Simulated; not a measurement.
# Na2B8Pt6, PBE: a self-consistent calculation at fixed positions

Program: an electronic-structure code (development build), plane waves with its own PAW datasets. The cell is a known structure type with other elements put in, then strained and with its atoms displaced. It was generated, and needn't be a real material.

## Input

Lengths are in Å, energies in eV and positions fractional. Keys for the starting density, mixing and convergence are left out.

```yaml
crystal:
  lattice:
    - [5.776885, -0.044049, -0.014748]
    - [-0.044049, 5.631876, 0.103367]
    - [-0.014748, 0.103367, 5.643575]
  atoms:
    - { symbol: Na, position: [0.987321, 0.006737, 0.983546] }
    - { symbol: Na, position: [0.492143, 0.48578, 0.494239] }
    - { symbol: B, position: [0.264439, 0.252089, 0.242369] }
    - { symbol: B, position: [0.241388, 0.773151, 0.767539] }
    - { symbol: B, position: [0.753356, 0.768085, 0.24775] }
    - { symbol: B, position: [0.745556, 0.257409, 0.741605] }
    - { symbol: B, position: [0.745085, 0.756408, 0.772726] }
    - { symbol: B, position: [0.765983, 0.259904, 0.247308] }
    - { symbol: B, position: [0.257123, 0.267175, 0.765056] }
    - { symbol: B, position: [0.233534, 0.756625, 0.264522] }
    - { symbol: Pt, position: [0.251888, 0.99458, 0.512514] }
    - { symbol: Pt, position: [0.497254, 0.734856, 0.994462] }
    - { symbol: Pt, position: [0.726334, 0.988463, 0.484673] }
    - { symbol: Pt, position: [0.510251, 0.238292, 0.00909] }
    - { symbol: Pt, position: [0.99462, 0.50289, 0.74538] }
    - { symbol: Pt, position: [0.001139, 0.515195, 0.271484] }
kpoints:
  mp_grid: { grid: [3, 3, 3], shift: [0.0, 0.0, 0.0] }
magnetization:
  spin_polarized: false
scf:
  occupations: { method: fermi_dirac }
  lower_state_search: "off"
hamiltonian:
  pseudopotentials: { kind: paw }
  xc: pbe
basis:
  ecutwfc: 420
```

## Result

- Free energy: -79346.6576 eV per cell, -4959.1661 eV per atom (its zero depends on the PAW datasets)
- Energy extrapolated to zero smearing: -79346.5286 eV per cell
- Valence electrons: 150
- k-points at the start of the run: 14
- Spin: not polarised

Electrons near each atom are the smooth valence density's integral over a sphere (radii in Å: Na 1.40, B 1.15, Pt 1.40). The spheres may overlap, only waves up to 11 Å⁻¹ are summed, and the values aren't ionic charges.

| Atom | Electrons |
|---|---|
| Na 1 | 8.78 |
| Na 2 | 8.73 |
| B 3 | 3.13 |
| B 4 | 3.48 |
| B 5 | 3.41 |
| B 6 | 3.14 |
| B 7 | 3.31 |
| B 8 | 3.32 |
| B 9 | 3.11 |
| B 10 | 3.32 |
| Pt 11 | 17.67 |
| Pt 12 | 17.64 |
| Pt 13 | 17.65 |
| Pt 14 | 17.71 |
| Pt 15 | 17.60 |
| Pt 16 | 17.69 |

Long-wave Fourier components of the smooth valence density, as its integral over the cell times exp(-iG·r), in electrons:

| h k l | d, Å | Re | Im |
|---|---|---|---|
| 1 0 0 | 5.776 | -2.27 | 1.24 |
| 0 0 1 | 5.641 | -1.83 | 0.04 |
| 0 1 0 | 5.628 | -0.06 | 2.28 |
| 1 -1 0 | 4.062 | -14.6 | -1.64 |
| 0 1 1 | 4.059 | -10.3 | -0.73 |
| 1 0 -1 | 4.045 | -14.0 | 0.40 |
| 1 0 1 | 4.026 | -10.4 | 2.95 |
| 1 1 0 | 4.001 | -13.3 | 2.53 |
| 0 1 -1 | 3.913 | -9.74 | -1.59 |
| 1 -1 -1 | 3.344 | 2.53 | 0.91 |
| 1 1 1 | 3.299 | 9.61 | 0.19 |
| 1 -1 1 | 3.251 | 3.48 | 1.88 |
| 1 1 -1 | 3.229 | 0.22 | -1.12 |
| 2 0 0 | 2.888 | 24.1 | -1.42 |

This state isn't known to be the ground state.
